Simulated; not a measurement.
# O8P2Sc2Mo2Bi4, PBE: a self-consistent calculation at fixed positions

Program: an electronic-structure code (development build), plane waves with its own PAW datasets. The cell is a stack of two films. It was generated, and needn't be a real material.

## Input

Lengths are in Å, energies in eV and positions fractional. Keys for the starting density, mixing and convergence are left out.

```yaml
crystal:
  lattice:
    - [5.324496, 0.032938, -0.020572]
    - [-1.941874, 5.104305, 0.004234]
    - [-0.036778, -0.006554, 9.854774]
  atoms:
    - { symbol: O, position: [0.55848, 0.674611, 0.348724] }
    - { symbol: O, position: [0.668521, 0.200881, 0.37033] }
    - { symbol: O, position: [0.167279, 0.274278, 0.350845] }
    - { symbol: O, position: [0.317987, 0.539492, 0.079256] }
    - { symbol: O, position: [0.886325, 0.600969, 0.14127] }
    - { symbol: O, position: [0.106963, 0.710088, 0.405208] }
    - { symbol: O, position: [0.250119, 0.979478, 0.136293] }
    - { symbol: O, position: [0.770609, 0.066476, 0.108206] }
    - { symbol: P, position: [0.300413, 0.56235, 0.418569] }
    - { symbol: P, position: [0.103807, 0.733739, 0.062965] }
    - { symbol: Sc, position: [0.513437, 0.331036, 0.193061] }
    - { symbol: Sc, position: [0.903949, 0.948448, 0.302509] }
    - { symbol: Mo, position: [0.364918, 0.093446, 0.826303] }
    - { symbol: Mo, position: [0.853138, 0.606799, 0.808542] }
    - { symbol: Bi, position: [0.850248, 0.105627, 0.739604] }
    - { symbol: Bi, position: [0.498983, 0.453111, 0.612303] }
    - { symbol: Bi, position: [0.372717, 0.596468, 0.904876] }
    - { symbol: Bi, position: [0.18856, 0.760439, 0.597521] }
kpoints:
  mp_grid: { grid: [4, 4, 2], shift: [0.0, 0.5, 0.0] }
magnetization:
  spin_polarized: false
scf:
  occupations: { method: fermi_dirac }
  lower_state_search: "off"
hamiltonian:
  pseudopotentials: { kind: paw }
  xc: pbe
basis:
  ecutwfc: 420
```

## Result

- Free energy: -69809.7291 eV per cell, -3878.3183 eV per atom (its zero depends on the PAW datasets)
- Energy extrapolated to zero smearing: -69809.5630 eV per cell
- Valence electrons: 168
- k-points at the start of the run: 16
- Spin: not polarised

Electrons near each atom are the smooth valence density's integral over a sphere (radii in Å: O 0.95, P 1.39, Sc 1.40, Mo 1.40, Bi 1.40). The spheres may overlap, only waves up to 11 Å⁻¹ are summed, and the values aren't ionic charges.

| Atom | Electrons |
|---|---|
| O 1 | 6.03 |
| O 2 | 5.52 |
| O 3 | 5.89 |
| O 4 | 6.01 |
| O 5 | 6.12 |
| O 6 | 6.05 |
| O 7 | 5.99 |
| O 8 | 5.46 |
| P 9 | 9.12 |
| P 10 | 8.93 |
| Sc 11 | 9.85 |
| Sc 12 | 10.08 |
| Mo 13 | 12.71 |
| Mo 14 | 12.85 |
| Bi 15 | 13.04 |
| Bi 16 | 13.25 |
| Bi 17 | 13.77 |
| Bi 18 | 13.50 |

Long-wave Fourier components of the smooth valence density, as its integral over the cell times exp(-iG·r), in electrons:

| h k l | d, Å | Re | Im |
|---|---|---|---|
| 0 0 1 | 9.855 | 1.44 | 7.06 |
| 0 1 0 | 5.116 | -11.7 | 10.4 |
| 1 0 0 | 4.988 | -7.24 | -10.9 |
| 0 0 2 | 4.927 | -24.9 | 3.80 |
| 0 1 -1 | 4.543 | 4.41 | 2.96 |
| 0 1 1 | 4.538 | -2.95 | -5.37 |
| 1 0 -1 | 4.464 | -6.48 | 3.01 |
| 1 0 1 | 4.437 | -0.66 | -2.87 |
| 1 -1 0 | 4.429 | 5.79 | -8.89 |
| 1 -1 -1 | 4.048 | -4.38 | 6.35 |
| 1 -1 1 | 4.031 | 2.23 | -7.42 |
| 0 1 -2 | 3.551 | -14.9 | 12.9 |
| 0 1 2 | 3.547 | -15.9 | 17.9 |
| 1 0 -2 | 3.519 | -5.13 | -22.5 |

This state isn't known to be the ground state.
